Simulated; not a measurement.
# Se2TlNi2, r2SCAN: a self-consistent calculation at fixed positions

Program: an electronic-structure code (development build), plane waves with its own PAW datasets. The cell matches entry 1538736 of the Crystallography Open Database, at 0.986 times its volume per atom.

## Input

Lengths are in Å, energies in eV and positions fractional. Keys for the starting density, mixing and convergence are left out.

```yaml
crystal:
  lattice:
    - [0.0, 3.870082, 0.0]
    - [3.870082, 0.0, 0.0]
    - [1.935041, 1.935041, -6.675593]
  atoms:
    - { symbol: Se, position: [0.36, 0.36, 0.28] }
    - { symbol: Se, position: [0.64, 0.64, 0.72] }
    - { symbol: Tl, position: [0.0, 0.0, 0.0] }
    - { symbol: Ni, position: [0.75, 0.25, 0.5] }
    - { symbol: Ni, position: [0.25, 0.75, 0.5] }
kpoints:
  mp_grid: { grid: [5, 5, 3], shift: [0.0, 0.0, 0.5] }
magnetization:
  spin_polarized: false
scf:
  occupations: { method: fermi_dirac }
  lower_state_search: "off"
hamiltonian:
  pseudopotentials: { kind: paw }
  xc: r2scan
basis:
  ecutwfc: 500
```

## Result

- Free energy: -34106.8163 eV per cell, -6821.3633 eV per atom (its zero depends on the PAW datasets)
- Energy extrapolated to zero smearing: -34106.7280 eV per cell
- Valence electrons: 81
- k-points at the start of the run: 24
- Spin: not polarised

Electrons near each atom are the smooth valence density's integral over a sphere (radii in Å: Se 1.40, Tl 1.40, Ni 1.38). The spheres may overlap, only waves up to 11 Å⁻¹ are summed, and the values aren't ionic charges.

| Atom | Electrons |
|---|---|
| Se 1 | 15.13 |
| Se 2 | 15.13 |
| Tl 3 | 11.22 |
| Ni 4 | 17.65 |
| Ni 5 | 17.65 |

Long-wave Fourier components of the smooth valence density, as the integral over the cell of the density times exp(-iG·r), in electrons:

| h k l | d, Å | Re | Im |
|---|---|---|---|
| 0 0 1 | 6.676 | -28.1 | 0.00 |
| 0 1 0 | 3.717 | -7.25 | 0.00 |
| 0 1 1 | 3.717 | -7.25 | 0.00 |
| 1 0 0 | 3.717 | -7.25 | 0.00 |
| 1 0 1 | 3.717 | -7.25 | 0.00 |
| 0 0 2 | 3.338 | 14.7 | 0.00 |
| 0 1 2 | 2.920 | 25.4 | 0.00 |
| 0 1 -1 | 2.920 | 25.4 | 0.00 |
| 1 0 2 | 2.920 | 25.4 | 0.00 |
| 1 0 -1 | 2.920 | 25.4 | 0.00 |
| 1 1 1 | 2.737 | 0.68 | 0.00 |
| 1 -1 0 | 2.737 | 0.68 | 0.00 |
| 1 1 0 | 2.532 | 26.9 | 0.00 |
| 1 1 2 | 2.532 | 26.9 | 0.00 |

This state isn't known to be the ground state. Spin polarisation was switched off, and a magnetic state may lie much lower.
